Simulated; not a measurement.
# AsNa3, a composed functional: a self-consistent calculation at fixed positions

Program: an electronic-structure code (development build), plane waves with its own PAW datasets. The cell is a slab in vacuum. It was generated, and needn't be a real material.

## Input

Lengths are in Å, energies in eV and positions fractional. Keys for the starting density, mixing and convergence are left out.

```yaml
crystal:
  lattice:
    - [4.902933, 0.0, 0.0]
    - [2.444729, 4.231613, 0.0]
    - [0.0, 0.0, 14.973281]
  atoms:
    - { symbol: As, position: [0.236106, 0.258556, 0.242047] }
    - { symbol: Na, position: [0.608207, 0.639943, 0.081522] }
    - { symbol: Na, position: [0.341275, 0.233406, 0.048714] }
    - { symbol: Na, position: [0.944406, 0.002495, 0.164197] }
kpoints:
  mp_grid: { grid: [4, 4, 1], shift: [0.5, 0.5, 0.0] }
magnetization:
  spin_polarized: false
scf:
  occupations: { method: fermi_dirac, width: 0.1033 }
  lower_state_search: "off"
hamiltonian:
  pseudopotentials: { kind: paw }
  xc:
    exchange: { pbe: { weight: 1.0, kappa: 1.109, mu: 0.1046 } }
    correlation: { pbe: { weight: 1.0, beta: 0.0862 } }
basis:
  ecutwfc: 420
```

## Result

- Free energy: -9202.0732 eV per cell, -2300.5183 eV per atom (its zero depends on the PAW datasets)
- Energy extrapolated to zero smearing: -9201.9902 eV per cell
- Valence electrons: 42
- k-points at the start of the run: 8
- Spin: not polarised

Electrons near each atom are the smooth valence density's integral over a sphere (radii in Å: As 1.40, Na 1.40). The spheres may overlap, only waves up to 11 Å⁻¹ are summed, and the values aren't ionic charges.

| Atom | Electrons |
|---|---|
| As 1 | 13.68 |
| Na 2 | 8.27 |
| Na 3 | 8.33 |
| Na 4 | 8.38 |

Long-wave Fourier components of the smooth valence density, as the integral over the cell of the density times exp(-iG·r), in electrons:

| h k l | d, Å | Re | Im |
|---|---|---|---|
| 0 0 1 | 14.973 | 21.2 | -29.3 |
| 0 0 2 | 7.487 | -6.82 | -20.8 |
| 0 0 3 | 4.991 | -4.94 | -1.68 |
| 1 0 0 | 4.245 | -1.71 | -11.0 |
| 1 1 0 | 4.239 | -11.5 | -2.05 |
| 0 1 0 | 4.232 | 2.84 | -13.8 |
| 1 0 1 | 4.084 | -14.4 | -4.15 |
| 1 0 -1 | 4.084 | 4.17 | 1.72 |
| 1 1 1 | 4.079 | -4.18 | 5.81 |
| 1 1 -1 | 4.079 | -2.26 | -9.83 |
| 0 1 1 | 4.072 | -10.9 | -6.33 |
| 0 1 -1 | 4.072 | 11.8 | 0.86 |
| 0 0 4 | 3.743 | 6.14 | -4.70 |
| 1 0 2 | 3.693 | -8.82 | 8.40 |

This state isn't known to be the ground state.
